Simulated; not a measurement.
# Mg2B2Ce, BLYP: a self-consistent calculation at fixed positions

Program: an electronic-structure code (development build), plane waves with its own PAW datasets. The cell is a known structure type with other elements put in, at an estimated volume. It was generated, and needn't be a real material.

## Input

Lengths are in Å, energies in eV and positions fractional. Keys for the starting density, mixing and convergence are left out.

```yaml
crystal:
  lattice:
    - [3.906185, 0.0, 0.0]
    - [0.0, 3.906185, 0.0]
    - [0.0, 0.0, 5.298626]
  atoms:
    - { symbol: Mg, position: [0.0, 0.5, 0.5] }
    - { symbol: Mg, position: [0.5, 0.0, 0.5] }
    - { symbol: B, position: [0.5, 0.5, 0.24] }
    - { symbol: B, position: [0.5, 0.5, 0.76] }
    - { symbol: Ce, position: [0.0, 0.0, 0.0] }
kpoints:
  mp_grid: { grid: [5, 5, 4], shift: [0.5, 0.5, 0.5] }
magnetization:
  spin_polarized: false
scf:
  occupations: { method: gaussian, width: 0.1219 }
  lower_state_search: "off"
hamiltonian:
  pseudopotentials: { kind: paw }
  xc: blyp
basis:
  ecutwfc: 420
```

## Result

- Free energy: -10759.3838 eV per cell, -2151.8768 eV per atom (its zero depends on the PAW datasets)
- Energy extrapolated to zero smearing: -10759.3656 eV per cell
- Valence electrons: 38
- k-points at the start of the run: 12
- Spin: not polarised

Electrons near each atom are the smooth valence density's integral over a sphere (radii in Å: Mg 1.40, B 1.15, Ce 1.40). The spheres may overlap, only waves up to 11 Å⁻¹ are summed, and the values aren't ionic charges.

| Atom | Electrons |
|---|---|
| Mg 1 | 9.38 |
| Mg 2 | 9.38 |
| B 3 | 2.54 |
| B 4 | 2.54 |
| Ce 5 | 9.30 |

Long-wave Fourier components of the smooth valence density, as its integral over the cell times exp(-iG·r), in electrons:

| h k l | d, Å | Re | Im |
|---|---|---|---|
| 0 0 1 | 5.299 | -8.58 | 0.00 |
| 0 1 0 | 3.906 | 2.61 | 0.00 |
| 1 0 0 | 3.906 | 2.61 | 0.00 |
| 0 1 1 | 3.144 | 4.76 | 0.00 |
| 0 1 -1 | 3.144 | 4.76 | 0.00 |
| 1 0 1 | 3.144 | 4.76 | 0.00 |
| 1 0 -1 | 3.144 | 4.76 | 0.00 |
| 1 1 0 | 2.762 | -7.48 | 0.00 |
| 1 -1 0 | 2.762 | -7.48 | 0.00 |
| 0 0 2 | 2.649 | 14.6 | 0.00 |
| 1 1 1 | 2.449 | 16.0 | 0.00 |
| 1 1 -1 | 2.449 | 16.0 | 0.00 |
| 1 -1 1 | 2.449 | 16.0 | 0.00 |
| 1 -1 -1 | 2.449 | 16.0 | 0.00 |

This state isn't known to be the ground state.
